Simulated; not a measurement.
# Ag2Se4Al2, PBE: a self-consistent calculation at fixed positions

Program: an electronic-structure code (development build), plane waves with its own PAW datasets. The cell matches entry 1509160 of the Crystallography Open Database, at 0.976 times its volume per atom.

## Input

Lengths are in Å, energies in eV and positions fractional. Keys for the starting density, mixing and convergence are left out.

```yaml
crystal:
  lattice:
    - [0.0, 5.90782, 0.0]
    - [5.90782, 0.0, 0.0]
    - [2.95391, 2.95391, -5.33152]
  atoms:
    - { symbol: Ag, position: [0.0, 0.0, 0.0] }
    - { symbol: Ag, position: [0.75, 0.25, 0.5] }
    - { symbol: Se, position: [0.375, 0.395, 0.75] }
    - { symbol: Se, position: [0.605, 0.125, 0.25] }
    - { symbol: Se, position: [0.875, 0.855, 0.75] }
    - { symbol: Se, position: [0.145, 0.625, 0.25] }
    - { symbol: Al, position: [0.5, 0.5, 0.0] }
    - { symbol: Al, position: [0.25, 0.75, 0.5] }
kpoints:
  mp_grid: { grid: [4, 4, 4], shift: [0.0, 0.0, 0.0] }
magnetization:
  spin_polarized: false
scf:
  occupations: { method: fermi_dirac }
  lower_state_search: "off"
hamiltonian:
  pseudopotentials: { kind: paw }
  xc: pbe
basis:
  ecutwfc: 420
```

## Result

- Free energy: -38137.0266 eV per cell, -4767.1283 eV per atom (its zero depends on the PAW datasets)
- Energy extrapolated to zero smearing: -38137.0265 eV per cell
- Valence electrons: 108
- k-points at the start of the run: 13
- Spin: not polarised

Electrons near each atom are the smooth valence density's integral over a sphere (radii in Å: Ag 1.40, Se 1.40, Al 1.40). The spheres may overlap, only waves up to 11 Å⁻¹ are summed, and the values aren't ionic charges.

| Atom | Electrons |
|---|---|
| Ag 1 | 18.20 |
| Ag 2 | 18.20 |
| Se 3 | 15.22 |
| Se 4 | 15.22 |
| Se 5 | 15.22 |
| Se 6 | 15.22 |
| Al 7 | 2.25 |
| Al 8 | 2.25 |

Long-wave Fourier components of the smooth valence density, as its integral over the cell times exp(-iG·r), in electrons:

| h k l | d, Å | Re | Im |
|---|---|---|---|
| 0 1 0 | 5.168 | 12.3 | -12.3 |
| 0 1 1 | 5.168 | 12.3 | 12.3 |
| 1 0 0 | 5.168 | 12.3 | 12.3 |
| 1 0 1 | 5.168 | 12.3 | -12.3 |
| 1 1 0 | 3.288 | 28.1 | 45.8 |
| 1 1 2 | 3.288 | 28.1 | -45.8 |
| 1 -1 1 | 3.288 | 28.1 | 45.8 |
| 1 -1 -1 | 3.288 | 28.1 | -45.8 |
| 0 1 2 | 3.046 | 14.3 | -14.3 |
| 0 1 -1 | 3.046 | 14.3 | 14.3 |
| 1 0 2 | 3.046 | 14.3 | 14.3 |
| 1 0 -1 | 3.046 | 14.3 | -14.3 |
| 0 2 1 | 2.954 | -16.6 | 0.00 |
| 2 0 1 | 2.954 | -16.6 | 0.00 |

This state isn't known to be the ground state.
